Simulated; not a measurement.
# Sr4Ca2, a composed functional: a self-consistent calculation at fixed positions

Program: an electronic-structure code (development build), plane waves with its own PAW datasets. The cell is a known structure type with other elements put in, at an estimated volume. It was generated, and needn't be a real material.

## Input

Lengths are in Å, energies in eV and positions fractional. Keys for the starting density, mixing and convergence are left out.

```yaml
crystal:
  lattice:
    - [0.0, 5.405154, 5.405154]
    - [5.405154, 0.0, 5.405154]
    - [5.405154, 5.405154, 0.0]
  atoms:
    - { symbol: Sr, position: [0.625, 0.625, 0.625] }
    - { symbol: Sr, position: [0.125, 0.625, 0.625] }
    - { symbol: Sr, position: [0.625, 0.625, 0.125] }
    - { symbol: Sr, position: [0.625, 0.125, 0.625] }
    - { symbol: Ca, position: [0.0, 0.0, 0.0] }
    - { symbol: Ca, position: [0.25, 0.25, 0.25] }
kpoints:
  mp_grid: { grid: [2, 2, 2], shift: [0, 0, 0] }
magnetization:
  spin_polarized: false
scf:
  occupations: { method: fermi_dirac }
hamiltonian:
  pseudopotentials: { kind: paw }
  xc:
    exchange: hjs_pbesol
    correlation: pbesol
    exx: { coeff: 0.343, omega: 0.227 }
basis:
  ecutwfc: 420
```

## Result

The hybrid ran on the mesh above. Its free energy and density were then corrected to a 3×3×3 mesh, by adding the change that a PBEsol run showed between the two meshes.

- Free energy: -17669.6147 eV per cell, -2944.9358 eV per atom (its zero depends on the PAW datasets)
- Valence electrons: 60
- k-points at the start of the run: 3
- Spin: not polarised

Electrons near each atom are the smooth valence density's integral over a sphere (radii in Å: Sr 1.40, Ca 1.40). The spheres may overlap, only waves up to 11 Å⁻¹ are summed, and the values aren't ionic charges.

| Atom | Electrons |
|---|---|
| Sr 1 | 7.98 |
| Sr 2 | 7.98 |
| Sr 3 | 7.98 |
| Sr 4 | 7.98 |
| Ca 5 | 8.20 |
| Ca 6 | 8.20 |

Long-wave Fourier components of the smooth valence density, as its integral over the cell times exp(-iG·r), in electrons:

| h k l | d, Å | Re | Im |
|---|---|---|---|
| 0 0 1 | 6.241 | -2.89 | 2.89 |
| 0 1 0 | 6.241 | -2.89 | 2.89 |
| 1 0 0 | 6.241 | -2.89 | 2.89 |
| 1 1 1 | 6.241 | -2.89 | -2.89 |
| 0 1 -1 | 3.822 | 13.1 | 0.00 |
| 1 0 -1 | 3.822 | 13.1 | 0.00 |
| 1 1 2 | 3.822 | 13.1 | 0.00 |
| 1 -1 0 | 3.822 | 13.1 | 0.00 |
| 1 2 1 | 3.822 | 13.1 | 0.00 |
| 2 1 1 | 3.822 | 13.1 | 0.00 |
| 0 1 2 | 3.259 | 12.8 | 12.8 |
| 0 2 1 | 3.259 | 12.8 | 12.8 |
| 1 0 2 | 3.259 | 12.8 | 12.8 |
| 1 1 -1 | 3.259 | 12.8 | -12.8 |

This state isn't known to be the ground state.
